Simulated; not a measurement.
# CoO3La, r2SCAN +U: a self-consistent calculation at fixed positions

Program: an electronic-structure code (development build), plane waves with its own PAW datasets. The cell is a known structure type with other elements put in, at an estimated volume. It was generated, and needn't be a real material.

## Input

Lengths are in Å, energies in eV and positions fractional. Keys for the starting density, mixing and convergence are left out.

```yaml
crystal:
  lattice:
    - [3.91450907, 0.0, 0.0]
    - [0.0, 3.91450907, 0.0]
    - [0.0, 0.0, 3.91450907]
  atoms:
    - { symbol: Co, position: [0.0, 0.0, 0.0], spin: 4.0 }
    - { symbol: O, position: [0.5, 0.0, 0.0] }
    - { symbol: O, position: [0.0, 0.5, 0.0] }
    - { symbol: O, position: [0.0, 0.0, 0.5] }
    - { symbol: La, position: [0.5, 0.5, 0.5] }
kpoints:
  mp_grid: { grid: [5, 5, 5], shift: [0.0, 0.0, 0.0] }
magnetization:
  spin_polarized: true
scf:
  occupations: { method: fermi_dirac }
hamiltonian:
  pseudopotentials: { kind: paw }
  xc: r2scan
  hubbard:
    projectors: all-electron-ortho-atomic
    sites: [{ species: Co, l: d, u_eff: 4.56 }]
basis:
  ecutwfc: 500
```

## Result

- Free energy: -13104.8571 eV per cell, -2620.9714 eV per atom (its zero depends on the PAW datasets)
- Energy extrapolated to zero smearing: -13104.8400 eV per cell
- Valence electrons: 46
- k-points at the start of the run: 63 (the crystal's symmetry wasn't imposed)
- Spin: collinear
- Total spin moment of the cell: about 2.0 μB

Electrons near each atom are the smooth valence density's integral over a sphere (radii in Å: Co 1.39, O 0.95, La 1.40). The spheres may overlap, only waves up to 11 Å⁻¹ are summed, and the values aren't ionic charges. The spin moments are the program's own, from other spheres that don't overlap.

| Atom | Electrons | Spin moment, μB |
|---|---|---|
| Co 1 | 17.33 | 2.18 |
| O 2 | 5.71 | -0.12 |
| O 3 | 5.71 | -0.12 |
| O 4 | 5.71 | -0.12 |
| La 5 | 8.02 | 0.01 |

Eigenvalues of the Hubbard occupation matrices (spin up; spin down):

- Co 1 3d: 0.86 0.86 1.00 1.00 1.00; 0.07 0.17 0.17 0.99 0.99

Long-wave Fourier components of the smooth valence density, as its integral over the cell times exp(-iG·r), in electrons:

| h k l | d, Å | Re | Im |
|---|---|---|---|
| 0 0 1 | 3.914 | 13.2 | 0.00 |
| 0 1 0 | 3.914 | 13.2 | 0.00 |
| 1 0 0 | 3.914 | 13.2 | 0.00 |
| 0 1 1 | 2.768 | 11.0 | 0.00 |
| 0 1 -1 | 2.768 | 11.0 | 0.00 |
| 1 0 1 | 2.768 | 11.0 | 0.00 |
| 1 0 -1 | 2.768 | 11.0 | 0.00 |
| 1 1 0 | 2.768 | 11.0 | 0.00 |
| 1 -1 0 | 2.768 | 11.0 | 0.00 |
| 1 1 1 | 2.260 | -2.25 | 0.00 |
| 1 1 -1 | 2.260 | -2.30 | 0.00 |
| 1 -1 1 | 2.260 | -2.30 | 0.00 |
| 1 -1 -1 | 2.260 | -2.30 | 0.00 |
| 0 0 2 | 1.957 | 19.4 | 0.00 |

This state isn't known to be the ground state.
